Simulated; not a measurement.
# Pb2Se2O6, PBEsol: a self-consistent calculation at fixed positions

Program: an electronic-structure code (development build), plane waves with its own PAW datasets. The cell is a known structure type with other elements put in, at an estimated volume. It was generated, and needn't be a real material.

## Input

Lengths are in Å, energies in eV and positions fractional. Keys for the starting density, mixing and convergence are left out.

```yaml
crystal:
  lattice:
    - [4.661416, 0.0, 0.0]
    - [0.0, 5.518164, 0.0]
    - [-1.853422, 0.0, 6.362941]
  atoms:
    - { symbol: Pb, position: [0.6458, 0.25, 0.2806] }
    - { symbol: Pb, position: [0.3542, 0.75, 0.7194] }
    - { symbol: Se, position: [0.0857, 0.75, 0.1756] }
    - { symbol: Se, position: [0.9143, 0.25, 0.8244] }
    - { symbol: O, position: [0.7408, 0.75, 0.1409] }
    - { symbol: O, position: [0.2592, 0.25, 0.8591] }
    - { symbol: O, position: [0.1996, 0.527, 0.3269] }
    - { symbol: O, position: [0.8004, 0.027, 0.6731] }
    - { symbol: O, position: [0.8004, 0.473, 0.6731] }
    - { symbol: O, position: [0.1996, 0.973, 0.3269] }
kpoints:
  mp_grid: { grid: [4, 3, 3], shift: [0.0, 0.5, 0.0] }
magnetization:
  spin_polarized: false
scf:
  occupations: { method: fermi_dirac }
  lower_state_search: "off"
hamiltonian:
  pseudopotentials: { kind: paw }
  xc: pbesol
basis:
  ecutwfc: 420
```

## Result

- Free energy: -37716.0501 eV per cell, -3771.6050 eV per atom (its zero depends on the PAW datasets)
- Energy extrapolated to zero smearing: -37716.0501 eV per cell
- Valence electrons: 96
- k-points at the start of the run: 14
- Spin: not polarised

Electrons near each atom are the smooth valence density's integral over a sphere (radii in Å: Pb 1.40, Se 1.40, O 0.95). The spheres may overlap, only waves up to 11 Å⁻¹ are summed, and the values aren't ionic charges.

| Atom | Electrons |
|---|---|
| Pb 1 | 11.68 |
| Pb 2 | 11.68 |
| Se 3 | 18.47 |
| Se 4 | 18.47 |
| O 5 | 5.90 |
| O 6 | 5.90 |
| O 7 | 5.87 |
| O 8 | 5.87 |
| O 9 | 5.87 |
| O 10 | 5.87 |

Long-wave Fourier components of the smooth valence density, as its integral over the cell times exp(-iG·r), in electrons:

| h k l | d, Å | Re | Im |
|---|---|---|---|
| 0 0 1 | 6.363 | 5.07 | 0.00 |
| 1 0 0 | 4.475 | 15.9 | 0.00 |
| 1 0 -1 | 4.265 | 14.6 | 0.00 |
| 0 1 1 | 4.169 | 14.6 | 0.00 |
| 0 1 -1 | 4.169 | -14.6 | 0.00 |
| 1 1 0 | 3.476 | 18.7 | 0.00 |
| 1 -1 0 | 3.476 | -18.7 | 0.00 |
| 1 1 -1 | 3.374 | -32.2 | 0.00 |
| 1 -1 -1 | 3.374 | 32.2 | 0.00 |
| 1 0 1 | 3.257 | 1.18 | 0.00 |
| 0 0 2 | 3.182 | -39.8 | 0.00 |
| 1 0 -2 | 3.023 | -14.9 | 0.00 |
| 1 1 1 | 2.805 | 20.3 | 0.00 |
| 1 -1 1 | 2.805 | -20.3 | 0.00 |

This state isn't known to be the ground state.
